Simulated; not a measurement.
# Sn4F10O2, a composed functional: a self-consistent calculation at fixed positions

Program: an electronic-structure code (development build), plane waves with its own PAW datasets. The cell is strained, with displaced atoms. It was generated, and needn't be a real material.

## Input

Lengths are in Å, energies in eV and positions fractional. Keys for the starting density, mixing and convergence are left out.

```yaml
crystal:
  lattice:
    - [4.419472, 3.348416, 0.09481]
    - [4.395158, -3.314889, 0.070655]
    - [-0.971196, -3.361919, -7.555479]
  atoms:
    - { symbol: Sn, position: [0.688623, 0.028637, 0.664273] }
    - { symbol: Sn, position: [0.295255, 0.966455, 0.326987] }
    - { symbol: Sn, position: [0.991055, 0.505183, 0.49253] }
    - { symbol: Sn, position: [0.498044, 0.489015, 0.995026] }
    - { symbol: F, position: [0.777638, 0.2681, 0.507214] }
    - { symbol: F, position: [0.228301, 0.719384, 0.497238] }
    - { symbol: F, position: [0.155426, 0.381512, 0.760276] }
    - { symbol: F, position: [0.853351, 0.60246, 0.237826] }
    - { symbol: F, position: [0.083658, 0.877053, 0.794565] }
    - { symbol: F, position: [0.329169, 0.705742, 0.204219] }
    - { symbol: F, position: [0.909238, 0.112605, 0.203212] }
    - { symbol: F, position: [0.673862, 0.307107, 0.798752] }
    - { symbol: F, position: [0.661024, 0.795913, 0.851557] }
    - { symbol: F, position: [0.343493, 0.198672, 0.154507] }
    - { symbol: O, position: [0.707578, 0.789834, 0.503772] }
    - { symbol: O, position: [0.303175, 0.186332, 0.498832] }
kpoints:
  mp_grid: { grid: [4, 4, 3], shift: [0.0, 0.5, 0.0] }
magnetization:
  spin_polarized: false
scf:
  occupations: { method: fermi_dirac, width: 0.0469 }
  lower_state_search: "off"
hamiltonian:
  pseudopotentials: { kind: paw }
  xc: { exchange: { rpbe: 0.69, rpw86: 0.31 }, correlation: lyp }
basis:
  ecutwfc: 420
```

## Result

- Free energy: -33440.5433 eV per cell, -2090.0340 eV per atom (its zero depends on the PAW datasets)
- Energy extrapolated to zero smearing: -33440.5433 eV per cell
- Valence electrons: 138
- k-points at the start of the run: 24
- Spin: not polarised

Electrons near each atom are the smooth valence density's integral over a sphere (radii in Å: Sn 1.40, F 0.96, O 0.95). The spheres may overlap, only waves up to 11 Å⁻¹ are summed, and the values aren't ionic charges.

| Atom | Electrons |
|---|---|
| Sn 1 | 12.99 |
| Sn 2 | 13.16 |
| Sn 3 | 12.90 |
| Sn 4 | 11.83 |
| F 5 | 6.81 |
| F 6 | 6.80 |
| F 7 | 6.71 |
| F 8 | 6.74 |
| F 9 | 6.75 |
| F 10 | 6.77 |
| F 11 | 6.77 |
| F 12 | 6.72 |
| F 13 | 6.73 |
| F 14 | 6.75 |
| O 15 | 5.86 |
| O 16 | 5.85 |

Long-wave Fourier components of the smooth valence density, as its integral over the cell times exp(-iG·r), in electrons:

| h k l | d, Å | Re | Im |
|---|---|---|---|
| 0 0 1 | 7.524 | -20.3 | -0.35 |
| 1 0 -1 | 5.163 | 2.14 | 0.79 |
| 0 1 0 | 5.114 | 0.60 | 0.17 |
| 1 0 0 | 4.868 | -2.87 | 0.38 |
| 0 1 1 | 4.858 | -3.31 | -1.69 |
| 1 1 0 | 4.362 | -1.10 | -0.05 |
| 1 1 -1 | 4.035 | 40.0 | 0.94 |
| 1 0 -2 | 3.830 | -12.3 | 0.87 |
| 0 1 -1 | 3.795 | -12.6 | -0.45 |
| 0 0 2 | 3.762 | -5.01 | 0.49 |
| 1 1 1 | 3.557 | -2.56 | 0.50 |
| 0 1 2 | 3.496 | -32.9 | -2.57 |
| 1 0 1 | 3.487 | -33.5 | -1.59 |
| 1 -1 -1 | 3.332 | 41.3 | -1.35 |

This state isn't known to be the ground state.
